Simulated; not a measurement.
# ErSnCu, PBE: a self-consistent calculation at fixed positions

Program: an electronic-structure code (development build), plane waves with its own PAW datasets. The cell is a known structure type with other elements put in, then strained and with its atoms displaced. It was generated, and needn't be a real material.

## Input

Lengths are in Å, energies in eV and positions fractional. Keys for the starting density, mixing and convergence are left out.

```yaml
crystal:
  lattice:
    - [-0.008913, 3.31443, 3.467583]
    - [3.254375, 0.07891, 3.37976]
    - [3.323169, 3.295402, 0.010116]
  atoms:
    - { symbol: Er, position: [0.487951, 0.505563, 0.512347] }
    - { symbol: Sn, position: [0.243296, 0.238792, 0.252561] }
    - { symbol: Cu, position: [0.999351, 0.99956, 0.008093] }
kpoints:
  mp_grid: { grid: [5, 5, 5], shift: [0.5, 0.5, 0.5] }
magnetization:
  spin_polarized: false
scf:
  occupations: { method: fermi_dirac }
  lower_state_search: "off"
hamiltonian:
  pseudopotentials: { kind: paw }
  xc: pbe
basis:
  ecutwfc: 420
```

## Result

- Free energy: -24735.6733 eV per cell, -8245.2244 eV per atom (its zero depends on the PAW datasets)
- Energy extrapolated to zero smearing: -24735.3792 eV per cell
- Valence electrons: 55
- k-points at the start of the run: 63
- Spin: not polarised

Electrons near each atom are the smooth valence density's integral over a sphere (radii in Å: Er 1.40, Sn 1.40, Cu 1.40). The spheres may overlap, only waves up to 11 Å⁻¹ are summed, and the values aren't ionic charges.

| Atom | Electrons |
|---|---|
| Er 1 | 20.05 |
| Sn 2 | 12.48 |
| Cu 3 | 18.29 |

Long-wave Fourier components of the smooth valence density, as its integral over the cell times exp(-iG·r), in electrons:

| h k l | d, Å | Re | Im |
|---|---|---|---|
| 1 0 0 | 3.880 | -0.18 | -11.1 |
| 1 1 1 | 3.869 | -1.60 | 9.75 |
| 0 0 1 | 3.853 | -0.74 | -9.38 |
| 0 1 0 | 3.748 | 0.16 | -9.01 |
| 1 1 0 | 3.417 | 22.0 | -0.28 |
| 0 1 1 | 3.292 | 21.6 | -2.95 |
| 1 0 1 | 3.264 | 21.6 | -0.95 |
| 1 0 -1 | 2.399 | 31.5 | 2.96 |
| 2 1 1 | 2.396 | 31.6 | 0.85 |
| 1 2 1 | 2.343 | 31.0 | -0.33 |
| 1 1 2 | 2.340 | 30.9 | -2.08 |
| 0 1 -1 | 2.326 | 30.8 | 1.74 |
| 1 -1 0 | 2.296 | 30.5 | 1.13 |
| 2 1 0 | 2.072 | 0.16 | 4.18 |

This state isn't known to be the ground state.
